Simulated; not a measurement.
# I4Hg2, a composed functional: a self-consistent calculation at fixed positions

Program: an electronic-structure code (development build), plane waves with its own PAW datasets. The cell is a slab in vacuum. It was generated, and needn't be a real material.

## Input

Lengths are in Å, energies in eV and positions fractional. Keys for the starting density, mixing and convergence are left out.

```yaml
crystal:
  lattice:
    - [4.239668, 0.0, 0.0]
    - [-0.114661, -12.193403, 0.0]
    - [0.0, 0.0, 19.68671393]
  atoms:
    - { symbol: I, position: [0.960593, 0.131086, 0.56133672] }
    - { symbol: I, position: [0.990607, 0.644841, 0.55693553] }
    - { symbol: I, position: [0.525152, 0.376997, 0.43809649] }
    - { symbol: I, position: [0.448178, 0.852742, 0.43176327] }
    - { symbol: Hg, position: [0.96485, 8.2e-05, 0.4381918] }
    - { symbol: Hg, position: [0.434735, 0.472668, 0.56823673] }
kpoints:
  mp_grid: { grid: [4, 2, 1], shift: [0.5, 0.0, 0.0] }
magnetization:
  spin_polarized: false
scf:
  occupations: { method: fermi_dirac, width: 0.0247 }
  lower_state_search: "off"
hamiltonian:
  pseudopotentials: { kind: paw }
  xc: { exchange: b88, correlation: lyp }
efield:
  axis: 3
  dipole_correction: true
  amplitude: 0.006
basis:
  ecutwfc: 420
```

## Result

- Free energy: -57804.8898 eV per cell, -9634.1483 eV per atom (its zero depends on the PAW datasets)
- Energy extrapolated to zero smearing: -57804.8895 eV per cell
- Valence electrons: 108
- k-points at the start of the run: 4
- Spin: not polarised

Electrons near each atom are the smooth valence density's integral over a sphere (radii in Å: I 1.40, Hg 1.40). The spheres may overlap, only waves up to 11 Å⁻¹ are summed, and the values aren't ionic charges.

| Atom | Electrons |
|---|---|
| I 1 | 15.00 |
| I 2 | 15.02 |
| I 3 | 15.00 |
| I 4 | 15.06 |
| Hg 5 | 18.48 |
| Hg 6 | 18.41 |

Long-wave Fourier components of the smooth valence density, as its integral over the cell times exp(-iG·r), in electrons:

| h k l | d, Å | Re | Im |
|---|---|---|---|
| 0 0 1 | 19.687 | -98.2 | -0.41 |
| 0 1 0 | 12.193 | -0.51 | -0.79 |
| 0 1 1 | 10.366 | 2.82 | -13.0 |
| 0 1 -1 | 10.366 | -1.96 | 14.6 |
| 0 0 2 | 9.843 | 71.6 | 0.62 |
| 0 1 2 | 7.659 | -4.18 | 23.6 |
| 0 1 -2 | 7.659 | 3.76 | -25.2 |
| 0 0 3 | 6.562 | -35.5 | -0.51 |
| 0 2 0 | 6.097 | 25.6 | 5.70 |
| 0 2 1 | 5.824 | -3.82 | -4.66 |
| 0 2 -1 | 5.824 | -42.5 | -4.80 |
| 0 1 3 | 5.779 | 4.16 | -28.9 |
| 0 1 -3 | 5.779 | -4.34 | 30.3 |
| 0 2 2 | 5.183 | -17.8 | 2.32 |

This state isn't known to be the ground state.
